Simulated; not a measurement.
# Ta4Sn8, PBE: a self-consistent calculation at fixed positions

Program: an electronic-structure code (development build), plane waves with its own PAW datasets. The cell is strained, with displaced atoms. It was generated, and needn't be a real material.

## Input

Lengths are in Å, energies in eV and positions fractional. Keys for the starting density, mixing and convergence are left out.

```yaml
crystal:
  lattice:
    - [0.055877, 5.714925, 0.048268]
    - [-0.128261, -2.775228, 10.039012]
    - [5.142732, 2.906116, -0.027139]
  atoms:
    - { symbol: Ta, position: [0.127636, 0.213806, 0.983826] }
    - { symbol: Ta, position: [0.931427, 0.783893, 0.980554] }
    - { symbol: Ta, position: [0.079084, 0.229035, 0.495105] }
    - { symbol: Ta, position: [0.37371, 0.747907, 0.511456] }
    - { symbol: Sn, position: [0.820424, 0.974582, 0.310764] }
    - { symbol: Sn, position: [0.150319, 0.99493, 0.600962] }
    - { symbol: Sn, position: [0.456789, 0.473937, 0.079921] }
    - { symbol: Sn, position: [0.111257, 0.510484, 0.796599] }
    - { symbol: Sn, position: [0.346454, 0.818024, 0.048] }
    - { symbol: Sn, position: [0.546361, 0.147942, 0.988181] }
    - { symbol: Sn, position: [0.823075, 0.65564, 0.547744] }
    - { symbol: Sn, position: [0.665068, 0.341718, 0.495868] }
kpoints:
  mp_grid: { grid: [4, 2, 4], shift: [0.0, 0.5, 0.5] }
magnetization:
  spin_polarized: false
scf:
  occupations: { method: fermi_dirac }
  lower_state_search: "off"
hamiltonian:
  pseudopotentials: { kind: paw }
  xc: pbe
basis:
  ecutwfc: 420
```

## Result

- Free energy: -87919.0903 eV per cell, -7326.5909 eV per atom (its zero depends on the PAW datasets)
- Energy extrapolated to zero smearing: -87918.9734 eV per cell
- Valence electrons: 164
- k-points at the start of the run: 16
- Spin: not polarised

Electrons near each atom are the smooth valence density's integral over a sphere (radii in Å: Ta 1.40, Sn 1.40). The spheres may overlap, only waves up to 11 Å⁻¹ are summed, and the values aren't ionic charges.

| Atom | Electrons |
|---|---|
| Ta 1 | 11.08 |
| Ta 2 | 11.34 |
| Ta 3 | 11.06 |
| Ta 4 | 11.15 |
| Sn 5 | 12.46 |
| Sn 6 | 12.33 |
| Sn 7 | 12.13 |
| Sn 8 | 12.20 |
| Sn 9 | 12.38 |
| Sn 10 | 12.30 |
| Sn 11 | 12.23 |
| Sn 12 | 12.20 |

Long-wave Fourier components of the smooth valence density, as its integral over the cell times exp(-iG·r), in electrons:

| h k l | d, Å | Re | Im |
|---|---|---|---|
| 0 1 0 | 10.060 | 5.59 | 2.69 |
| 0 0 1 | 5.113 | -0.34 | 4.77 |
| 0 2 0 | 5.030 | -13.4 | 0.82 |
| 1 0 1 | 4.885 | -0.64 | -0.67 |
| 1 -1 1 | 4.874 | 7.55 | -7.15 |
| 1 0 0 | 4.831 | 8.87 | -10.1 |
| 1 -1 0 | 4.777 | 8.35 | -4.42 |
| 0 1 -1 | 4.596 | 0.96 | 9.68 |
| 0 1 1 | 4.521 | -0.34 | -11.6 |
| 1 1 1 | 4.034 | -2.80 | 11.3 |
| 1 1 0 | 4.028 | 9.26 | -0.92 |
| 1 -2 1 | 4.014 | -3.85 | -2.99 |
| 1 -2 0 | 3.936 | -0.10 | 9.06 |
| 0 2 -1 | 3.623 | -11.0 | -0.25 |

This state isn't known to be the ground state.
